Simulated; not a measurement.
# Yb3H6Ga4Li2Ni2, PBE: a self-consistent calculation at fixed positions

Program: an electronic-structure code (development build), plane waves with its own PAW datasets. The cell is a stack of two films. It was generated, and needn't be a real material.

## Input

Lengths are in Å, energies in eV and positions fractional. Keys for the starting density, mixing and convergence are left out.

```yaml
crystal:
  lattice:
    - [3.899937, 0.004096, -0.039109]
    - [-1.953516, -3.525376, 0.014569]
    - [-0.16571, 0.024393, 17.821657]
  atoms:
    - { symbol: Yb, position: [0.113312, 0.31183, 0.077978] }
    - { symbol: Yb, position: [0.78338, 0.658554, 0.235462] }
    - { symbol: Yb, position: [0.452671, 0.978627, 0.391425] }
    - { symbol: H, position: [0.769209, 0.639727, 0.119671] }
    - { symbol: H, position: [0.45106, 0.987197, 0.274896] }
    - { symbol: H, position: [0.107908, 0.312738, 0.433047] }
    - { symbol: H, position: [0.437762, 0.978064, 0.041557] }
    - { symbol: H, position: [0.112548, 0.311344, 0.196992] }
    - { symbol: H, position: [0.777326, 0.651285, 0.354547] }
    - { symbol: Ga, position: [0.62976, 0.462922, 0.707321] }
    - { symbol: Ga, position: [0.29283, 0.783224, 0.940717] }
    - { symbol: Ga, position: [0.302199, 0.799879, 0.591241] }
    - { symbol: Ga, position: [0.958414, 0.115085, 0.824851] }
    - { symbol: Li, position: [0.634949, 0.45925, 0.5324] }
    - { symbol: Li, position: [0.307112, 0.786783, 0.765787] }
    - { symbol: Ni, position: [0.962309, 0.127382, 0.649431] }
    - { symbol: Ni, position: [0.633021, 0.449454, 0.882466] }
kpoints:
  mp_grid: { grid: [5, 5, 1], shift: [0.0, 0.5, 0.5] }
magnetization:
  spin_polarized: false
scf:
  occupations: { method: fermi_dirac }
  lower_state_search: "off"
hamiltonian:
  pseudopotentials: { kind: paw }
  xc: pbe
basis:
  ecutwfc: 420
```

## Result

- Free energy: -68706.4825 eV per cell, -4041.5578 eV per atom (its zero depends on the PAW datasets)
- Energy extrapolated to zero smearing: -68706.2760 eV per cell
- Valence electrons: 172
- k-points at the start of the run: 13
- Spin: not polarised

Electrons near each atom are the smooth valence density's integral over a sphere (radii in Å: Yb 1.40, H 0.66, Ga 1.40, Li 1.40, Ni 1.38). The spheres may overlap, only waves up to 11 Å⁻¹ are summed, and the values aren't ionic charges.

| Atom | Electrons |
|---|---|
| Yb 1 | 22.00 |
| Yb 2 | 22.04 |
| Yb 3 | 22.01 |
| H 4 | 0.67 |
| H 5 | 0.68 |
| H 6 | 0.62 |
| H 7 | 0.65 |
| H 8 | 0.67 |
| H 9 | 0.68 |
| Ga 10 | 12.04 |
| Ga 11 | 11.98 |
| Ga 12 | 12.03 |
| Ga 13 | 12.03 |
| Li 14 | 2.74 |
| Li 15 | 3.13 |
| Ni 16 | 17.64 |
| Ni 17 | 17.62 |

Long-wave Fourier components of the smooth valence density, as its integral over the cell times exp(-iG·r), in electrons:

| h k l | d, Å | Re | Im |
|---|---|---|---|
| 0 0 1 | 17.819 | 8.67 | 11.7 |
| 0 0 2 | 8.909 | -13.0 | 0.11 |
| 0 0 3 | 5.940 | 13.1 | 8.86 |
| 0 0 4 | 4.455 | -36.6 | 7.91 |
| 0 0 5 | 3.564 | 3.47 | -34.7 |
| 0 1 0 | 3.523 | -1.13 | -2.56 |
| 0 1 -1 | 3.458 | -46.5 | -12.6 |
| 0 1 1 | 3.454 | -11.2 | -11.6 |
| 1 -1 0 | 3.415 | 3.70 | -0.44 |
| 1 0 0 | 3.409 | -0.44 | 5.31 |
| 1 -1 -1 | 3.364 | 24.8 | 1.54 |
| 1 0 -1 | 3.359 | 16.4 | -5.53 |
| 1 -1 1 | 3.344 | 11.2 | 10.3 |
| 1 0 1 | 3.337 | 15.5 | 1.96 |

This state isn't known to be the ground state.
